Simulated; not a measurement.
# Rb2H4La, r2SCAN: a self-consistent calculation at fixed positions

Program: an electronic-structure code (development build), plane waves with its own PAW datasets. The cell is a known structure type with other elements put in, at an estimated volume. It was generated, and needn't be a real material.

## Input

Lengths are in Å, energies in eV and positions fractional. Keys for the starting density, mixing and convergence are left out.

```yaml
crystal:
  lattice:
    - [0.0, 4.606133, 0.0]
    - [4.606133, 0.0, 0.0]
    - [2.303066, 2.303066, -7.593626]
  atoms:
    - { symbol: Rb, position: [0.3496, 0.3496, 0.3008] }
    - { symbol: Rb, position: [0.6504, 0.6504, 0.6992] }
    - { symbol: H, position: [0.1548, 0.1548, 0.6904] }
    - { symbol: H, position: [0.8452, 0.8452, 0.3096] }
    - { symbol: La, position: [0.0, 0.0, 0.0] }
    - { symbol: H, position: [0.5, 0.0, 0.0] }
    - { symbol: H, position: [0.0, 0.5, 0.0] }
kpoints:
  mp_grid: { grid: [4, 4, 3], shift: [0.5, 0.5, 0.0] }
magnetization:
  spin_polarized: false
scf:
  occupations: { method: fermi_dirac, width: 0.0468 }
  lower_state_search: "off"
hamiltonian:
  pseudopotentials: { kind: paw }
  xc: r2scan
total_charge: -1
basis:
  ecutwfc: 500
```

## Result

- Free energy: -12880.4681 eV per cell, -1840.0669 eV per atom (its zero depends on the PAW datasets)
- Energy extrapolated to zero smearing: -12880.4595 eV per cell
- Valence electrons: 34
- k-points at the start of the run: 16
- Spin: not polarised

Electrons near each atom are the smooth valence density's integral over a sphere (radii in Å: Rb 1.40, H 0.66, La 1.40). The spheres may overlap, only waves up to 11 Å⁻¹ are summed, and the values aren't ionic charges.

| Atom | Electrons |
|---|---|
| Rb 1 | 7.50 |
| Rb 2 | 7.50 |
| H 3 | 0.63 |
| H 4 | 0.63 |
| La 5 | 8.30 |
| H 6 | 0.67 |
| H 7 | 0.67 |

Long-wave Fourier components of the smooth valence density, as its integral over the cell times exp(-iG·r), in electrons:

| h k l | d, Å | Re | Im |
|---|---|---|---|
| 0 0 1 | 7.594 | 5.67 | 0.00 |
| 0 1 0 | 4.408 | 0.68 | 0.00 |
| 0 1 1 | 4.408 | 0.68 | 0.00 |
| 1 0 0 | 4.408 | 0.68 | 0.00 |
| 1 0 1 | 4.408 | 0.68 | 0.00 |
| 0 0 2 | 3.797 | -2.63 | 0.00 |
| 0 1 2 | 3.407 | 12.2 | 0.00 |
| 0 1 -1 | 3.407 | 12.2 | 0.00 |
| 1 0 2 | 3.407 | 12.2 | 0.00 |
| 1 0 -1 | 3.407 | 12.2 | 0.00 |
| 1 1 1 | 3.257 | 13.7 | 0.00 |
| 1 -1 0 | 3.257 | 13.7 | 0.00 |
| 1 -1 1 | 2.993 | -0.91 | 0.00 |
| 1 -1 -1 | 2.993 | -0.91 | 0.00 |

This state isn't known to be the ground state.
